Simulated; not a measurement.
# C4BrAgBi2, r2SCAN: a self-consistent calculation at fixed positions

Program: an electronic-structure code (development build), plane waves with its own PAW datasets. The cell is disordered. It was generated, and needn't be a real material.

## Input

Lengths are in Å, energies in eV and positions fractional. Keys for the starting density, mixing and convergence are left out.

```yaml
crystal:
  lattice:
    - [5.463646, -0.04317, 0.917738]
    - [0.577998, 5.224329, 0.076241]
    - [0.134336, -0.225185, 4.762628]
  atoms:
    - { symbol: C, position: [0.756445, 0.651887, 0.070265] }
    - { symbol: C, position: [0.794559, 0.313421, 0.823706] }
    - { symbol: C, position: [0.212897, 0.119732, 0.46223] }
    - { symbol: C, position: [0.936848, 0.938172, 0.856627] }
    - { symbol: Br, position: [0.729743, 0.686349, 0.57352] }
    - { symbol: Ag, position: [0.375205, 0.055366, 0.923389] }
    - { symbol: Bi, position: [0.281179, 0.5832, 0.270188] }
    - { symbol: Bi, position: [0.706089, 0.180135, 0.33857] }
kpoints:
  mp_grid: { grid: [4, 4, 4], shift: [0.0, 0.5, 0.0] }
magnetization:
  spin_polarized: false
scf:
  occupations: { method: gaussian, width: 0.026 }
  lower_state_search: "off"
hamiltonian:
  pseudopotentials: { kind: paw }
  xc: r2scan
basis:
  ecutwfc: 500
```

## Result

- Free energy: -36205.3362 eV per cell, -4525.6670 eV per atom (its zero depends on the PAW datasets)
- Energy extrapolated to zero smearing: -36205.3358 eV per cell
- Valence electrons: 72
- k-points at the start of the run: 32
- Spin: not polarised

Electrons near each atom are the smooth valence density's integral over a sphere (radii in Å: C 1.06, Br 1.40, Ag 1.40, Bi 1.40). The spheres may overlap, only waves up to 11 Å⁻¹ are summed, and the values aren't ionic charges.

| Atom | Electrons |
|---|---|
| C 1 | 3.30 |
| C 2 | 3.30 |
| C 3 | 3.20 |
| C 4 | 3.22 |
| Br 5 | 6.25 |
| Ag 6 | 17.99 |
| Bi 7 | 12.69 |
| Bi 8 | 12.78 |

Long-wave Fourier components of the smooth valence density, as its integral over the cell times exp(-iG·r), in electrons:

| h k l | d, Å | Re | Im |
|---|---|---|---|
| 1 0 0 | 5.402 | -13.0 | -2.23 |
| 0 1 0 | 5.222 | 10.5 | -7.04 |
| 0 0 1 | 4.674 | 5.62 | -7.77 |
| 1 1 0 | 3.982 | -2.43 | 1.88 |
| 1 0 1 | 3.941 | -6.98 | -7.76 |
| 0 1 -1 | 3.573 | 9.53 | -11.4 |
| 1 -1 0 | 3.562 | -10.2 | -6.91 |
| 0 1 1 | 3.398 | 9.64 | 10.8 |
| 1 0 -1 | 3.232 | -4.65 | -9.51 |
| 1 1 1 | 3.205 | 2.15 | -19.4 |
| 1 -1 1 | 3.089 | 11.1 | -4.97 |
| 1 1 -1 | 2.882 | -22.2 | 6.53 |
| 2 0 0 | 2.701 | -18.4 | 11.6 |
| 1 -1 -1 | 2.632 | -13.9 | -15.3 |

This state isn't known to be the ground state.
